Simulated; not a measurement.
# ClLuO4Pd2, PBE with spin-orbit coupling: a self-consistent calculation at fixed positions

Program: an electronic-structure code (development build), plane waves with its own PAW datasets. The cell is a known structure type with other elements put in, then strained and with its atoms displaced. It was generated, and needn't be a real material.

## Input

Lengths are in Å, energies in eV and positions fractional. Keys for the starting density, mixing and convergence are left out.

```yaml
crystal:
  lattice:
    - [3.506405, 0.008841, -0.017352]
    - [0.008841, 3.557074, 0.032517]
    - [-0.040193, 0.075322, 8.208815]
  atoms:
    - { symbol: Cl, position: [0.978084, 0.016257, 0.5013] }
    - { symbol: Lu, position: [0.990013, 0.990304, 0.001931] }
    - { symbol: O, position: [0.501125, 0.994972, 0.847231] }
    - { symbol: O, position: [0.013993, 0.50206, 0.850358] }
    - { symbol: O, position: [0.491958, 0.002636, 0.144864] }
    - { symbol: O, position: [0.999636, 0.506797, 0.158775] }
    - { symbol: Pd, position: [0.489019, 0.507026, 0.719671], spin: 1, spin_axis: [-0.0049, 0.00918, 0.99995] }
    - { symbol: Pd, position: [0.486052, 0.498723, 0.289848], spin: 1, spin_axis: [-0.0049, 0.00918, 0.99995] }
kpoints:
  mp_grid: { grid: [5, 5, 3], shift: [0.5, 0.0, 0.0] }
magnetization:
  noncollinear: true
  spin_orbit: true
scf:
  occupations: { method: fermi_dirac }
hamiltonian:
  pseudopotentials: { kind: paw_fr }
  xc: pbe
basis:
  ecutwfc: 420
```

## Result

- Free energy: -32045.4525 eV per cell, -4005.6816 eV per atom (its zero depends on the PAW datasets)
- Energy extrapolated to zero smearing: -32045.3589 eV per cell
- Valence electrons: 92
- k-points at the start of the run: 75
- Spin: spinor wavefunctions, with every site's spin moment under 0.01 μB

Electrons near each atom are the smooth valence density's integral over a sphere (radii in Å: Cl 1.28, Lu 1.40, O 0.95, Pd 1.40). The spheres may overlap, only waves up to 11 Å⁻¹ are summed, and the values aren't ionic charges.

| Atom | Electrons |
|---|---|
| Cl 1 | 6.14 |
| Lu 2 | 23.63 |
| O 3 | 5.70 |
| O 4 | 5.70 |
| O 5 | 5.69 |
| O 6 | 5.68 |
| Pd 7 | 17.29 |
| Pd 8 | 17.18 |

Long-wave Fourier components of the smooth valence density, as its integral over the cell times exp(-iG·r), in electrons:

| h k l | d, Å | Re | Im |
|---|---|---|---|
| 0 0 1 | 8.207 | 23.1 | -0.04 |
| 0 0 2 | 4.104 | -7.03 | 1.00 |
| 0 1 0 | 3.557 | -2.55 | 1.51 |
| 1 0 0 | 3.506 | -2.55 | -0.88 |
| 0 1 1 | 3.285 | 19.2 | 1.55 |
| 0 1 -1 | 3.242 | 20.4 | 1.65 |
| 1 0 -1 | 3.236 | 19.3 | 1.31 |
| 1 0 1 | 3.213 | 19.1 | 0.02 |
| 0 0 3 | 2.736 | 10.3 | -1.57 |
| 0 1 2 | 2.712 | 38.9 | -1.69 |
| 1 0 -2 | 2.679 | 37.0 | 4.28 |
| 0 1 -2 | 2.664 | 38.0 | 2.08 |
| 1 0 2 | 2.653 | 37.3 | 1.70 |
| 1 1 0 | 2.503 | 21.9 | 3.51 |

This state isn't known to be the ground state.
